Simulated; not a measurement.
# Ga2Mn6C2, PBE +U: a self-consistent calculation at fixed positions

Program: an electronic-structure code (development build), plane waves with its own PAW datasets. The cell is a slab in vacuum. It was generated, and needn't be a real material.

## Input

Lengths are in Å, energies in eV and positions fractional. Keys for the starting density, mixing and convergence are left out.

```yaml
crystal:
  lattice:
    - [3.899877, 0.0, 0.0]
    - [-0.032153, -3.911088, 0.0]
    - [0.0, 0.0, 19.20077]
  symmetry: { detect: false, time_reversal: true }
  atoms:
    - { symbol: Ga, position: [0.018354, 0.999501, 0.155787] }
    - { symbol: Ga, position: [0.016841, 0.019941, 0.362402] }
    - { symbol: Mn, position: [0.493367, 0.524979, 0.152473], spin: 4.5 }
    - { symbol: Mn, position: [0.521962, 0.508822, 0.358858], spin: 4.5 }
    - { symbol: Mn, position: [0.507236, 0.024772, 0.055969], spin: 4.5 }
    - { symbol: Mn, position: [0.500673, 0.007098, 0.256304], spin: 4.5 }
    - { symbol: Mn, position: [0.030433, 0.486399, 0.053123], spin: 4.5 }
    - { symbol: Mn, position: [0.008636, 0.504488, 0.255711], spin: 4.5 }
    - { symbol: C, position: [0.482336, 0.51012, 0.054486] }
    - { symbol: C, position: [0.510191, 0.518823, 0.254884] }
kpoints:
  mp_grid: { grid: [5, 5, 1], shift: [0.5, 0.5, 0.0] }
magnetization:
  spin_polarized: true
scf:
  occupations: { method: fermi_dirac }
  lower_state_search: standard
hamiltonian:
  pseudopotentials: { kind: paw }
  xc: pbe
  hubbard:
    projectors: all-electron-ortho-atomic
    sites: [{ species: Mn, l: d, u_eff: 6.63 }]
basis:
  ecutwfc: 420
```

## Result

- Free energy: -31439.0261 eV per cell, -3143.9026 eV per atom (its zero depends on the PAW datasets)
- Energy extrapolated to zero smearing: -31438.9882 eV per cell
- Valence electrons: 124
- k-points at the start of the run: 13
- Spin: collinear
- Total spin moment of the cell: about 8.2 μB

Electrons near each atom are the smooth valence density's integral over a sphere (radii in Å: Ga 1.40, Mn 1.40, C 1.06). The spheres may overlap, only waves up to 11 Å⁻¹ are summed, and the values aren't ionic charges. The spin moments are the program's own, from other spheres that don't overlap.

| Atom | Electrons | Spin moment, μB |
|---|---|---|
| Ga 1 | 12.33 | -0.08 |
| Ga 2 | 12.03 | 0.00 |
| Mn 3 | 15.05 | -3.22 |
| Mn 4 | 14.21 | -3.83 |
| Mn 5 | 14.71 | 3.59 |
| Mn 6 | 14.88 | 3.47 |
| Mn 7 | 14.82 | 3.35 |
| Mn 8 | 14.88 | 3.50 |
| C 9 | 4.34 | -0.19 |
| C 10 | 4.36 | -0.11 |

Long-wave Fourier components of the smooth valence density, as its integral over the cell times exp(-iG·r), in electrons:

| h k l | d, Å | Re | Im |
|---|---|---|---|
| 0 0 1 | 19.201 | 28.4 | -88.9 |
| 0 0 2 | 9.600 | -21.7 | -16.9 |
| 0 0 3 | 6.400 | 16.7 | -14.2 |
| 0 0 4 | 4.800 | -5.74 | -25.0 |
| 0 1 0 | 3.911 | -9.16 | -1.22 |
| 1 0 0 | 3.900 | -9.35 | -3.63 |
| 0 0 5 | 3.840 | 1.08 | -9.67 |
| 0 1 1 | 3.832 | -2.94 | 5.20 |
| 0 1 -1 | 3.832 | -3.61 | -7.13 |
| 1 0 1 | 3.822 | -5.33 | 3.49 |
| 1 0 -1 | 3.822 | -1.29 | -9.85 |
| 0 1 2 | 3.622 | 1.75 | -1.09 |
| 0 1 -2 | 3.622 | 0.37 | -4.25 |
| 1 0 2 | 3.613 | -1.64 | 1.62 |

This state isn't known to be the ground state.
